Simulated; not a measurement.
# Cs2Au2Sb2, PBE: a self-consistent calculation at fixed positions

Program: an electronic-structure code (development build), plane waves with its own PAW datasets. The cell is a known structure type with other elements put in, then strained and with its atoms displaced. It was generated, and needn't be a real material.

## Input

Lengths are in Å, energies in eV and positions fractional. Keys for the starting density, mixing and convergence are left out.

```yaml
crystal:
  lattice:
    - [6.132546, 0.144932, -0.050484]
    - [0.124304, 5.268471, 0.009241]
    - [-0.058295, 0.012441, 7.119734]
  atoms:
    - { symbol: Cs, position: [0.24702, 0.491891, 0.699982] }
    - { symbol: Cs, position: [0.739894, 0.50211, 0.302075] }
    - { symbol: Au, position: [0.003349, 0.003075, 0.017898] }
    - { symbol: Au, position: [0.488349, 0.004564, 0.01137] }
    - { symbol: Sb, position: [0.254145, 0.986668, 0.283662] }
    - { symbol: Sb, position: [0.72369, 0.998031, 0.716171] }
kpoints:
  mp_grid: { grid: [3, 4, 3], shift: [0.0, 0.0, 0.0] }
magnetization:
  spin_polarized: false
scf:
  occupations: { method: fermi_dirac }
  lower_state_search: "off"
hamiltonian:
  pseudopotentials: { kind: paw }
  xc: pbe
basis:
  ecutwfc: 420
```

## Result

- Free energy: -50610.1495 eV per cell, -8435.0249 eV per atom (its zero depends on the PAW datasets)
- Energy extrapolated to zero smearing: -50610.0720 eV per cell
- Valence electrons: 86
- k-points at the start of the run: 19
- Spin: not polarised

Electrons near each atom are the smooth valence density's integral over a sphere (radii in Å: Cs 1.40, Au 1.40, Sb 1.40). The spheres may overlap, only waves up to 11 Å⁻¹ are summed, and the values aren't ionic charges.

| Atom | Electrons |
|---|---|
| Cs 1 | 6.69 |
| Cs 2 | 6.69 |
| Au 3 | 17.94 |
| Au 4 | 17.99 |
| Sb 5 | 13.34 |
| Sb 6 | 13.13 |

Long-wave Fourier components of the smooth valence density, as its integral over the cell times exp(-iG·r), in electrons:

| h k l | d, Å | Re | Im |
|---|---|---|---|
| 0 0 1 | 7.119 | 24.4 | -3.15 |
| 1 0 0 | 6.127 | -2.73 | -1.74 |
| 0 1 0 | 5.264 | 44.9 | 0.20 |
| 1 0 -1 | 4.682 | 13.1 | 0.31 |
| 1 0 1 | 4.606 | -12.0 | -3.28 |
| 0 1 1 | 4.241 | 28.8 | -3.59 |
| 0 1 -1 | 4.224 | 26.7 | 1.80 |
| 1 1 0 | 4.089 | -1.39 | -1.39 |
| 1 -1 0 | 3.903 | -2.24 | -1.53 |
| 0 0 2 | 3.559 | 1.41 | -4.85 |
| 1 1 -1 | 3.558 | 27.4 | 2.25 |
| 1 1 1 | 3.534 | -26.8 | -4.36 |
| 1 -1 -1 | 3.442 | 26.8 | -0.20 |
| 1 -1 1 | 3.403 | -25.6 | -2.40 |

This state isn't known to be the ground state.
